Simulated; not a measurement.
# MnCrP6, PBE: a self-consistent calculation at fixed positions

Program: an electronic-structure code (development build), plane waves with its own PAW datasets. The cell is a known structure type with other elements put in, at an estimated volume. It was generated, and needn't be a real material.

## Input

Lengths are in Å, energies in eV and positions fractional. Keys for the starting density, mixing and convergence are left out.

```yaml
crystal:
  lattice:
    - [2.823178, 4.889887, 0.0]
    - [-2.823178, 4.889887, 0.0]
    - [0.0, -3.259925, 5.15386]
  atoms:
    - { symbol: Mn, position: [0.5, 0.5, 0.5] }
    - { symbol: Cr, position: [0.0, 0.0, 0.0] }
    - { symbol: P, position: [0.22, 0.63, 0.775] }
    - { symbol: P, position: [0.925, 0.22, 0.775] }
    - { symbol: P, position: [0.63, 0.925, 0.775] }
    - { symbol: P, position: [0.78, 0.37, 0.225] }
    - { symbol: P, position: [0.075, 0.78, 0.225] }
    - { symbol: P, position: [0.37, 0.075, 0.225] }
kpoints:
  mp_grid: { grid: [4, 4, 4], shift: [0.0, 0.0, 0.0] }
magnetization:
  spin_polarized: false
scf:
  occupations: { method: fermi_dirac }
  lower_state_search: "off"
hamiltonian:
  pseudopotentials: { kind: paw }
  xc: pbe
basis:
  ecutwfc: 420
```

## Result

- Free energy: -11804.1350 eV per cell, -1475.5169 eV per atom (its zero depends on the PAW datasets)
- Energy extrapolated to zero smearing: -11803.9994 eV per cell
- Valence electrons: 59
- k-points at the start of the run: 14
- Spin: not polarised

Electrons near each atom are the smooth valence density's integral over a sphere (radii in Å: Mn 1.40, Cr 1.40, P 1.39). The spheres may overlap, only waves up to 11 Å⁻¹ are summed, and the values aren't ionic charges.

| Atom | Electrons |
|---|---|
| Mn 1 | 14.62 |
| Cr 2 | 15.88 |
| P 3 | 4.55 |
| P 4 | 4.55 |
| P 5 | 4.55 |
| P 6 | 4.55 |
| P 7 | 4.55 |
| P 8 | 4.55 |

Long-wave Fourier components of the smooth valence density, as its integral over the cell times exp(-iG·r), in electrons:

| h k l | d, Å | Re | Im |
|---|---|---|---|
| 0 0 1 | 5.154 | 2.32 | 0.00 |
| 0 1 0 | 4.662 | 1.58 | 0.00 |
| 1 0 0 | 4.662 | 1.58 | 0.00 |
| 1 1 -1 | 4.662 | 1.58 | 0.00 |
| 0 1 -1 | 4.133 | 24.9 | 0.00 |
| 1 0 -1 | 4.133 | 24.9 | 0.00 |
| 1 1 0 | 4.133 | 24.9 | 0.00 |
| 0 1 1 | 3.032 | 19.6 | 0.00 |
| 1 0 1 | 3.032 | 19.6 | 0.00 |
| 1 1 -2 | 3.032 | 19.6 | 0.00 |
| 1 2 -1 | 2.823 | 15.1 | 0.00 |
| 1 -1 0 | 2.823 | 15.1 | 0.00 |
| 2 1 -1 | 2.823 | 15.1 | 0.00 |
| 0 1 -2 | 2.614 | -1.51 | 0.00 |

This state isn't known to be the ground state.
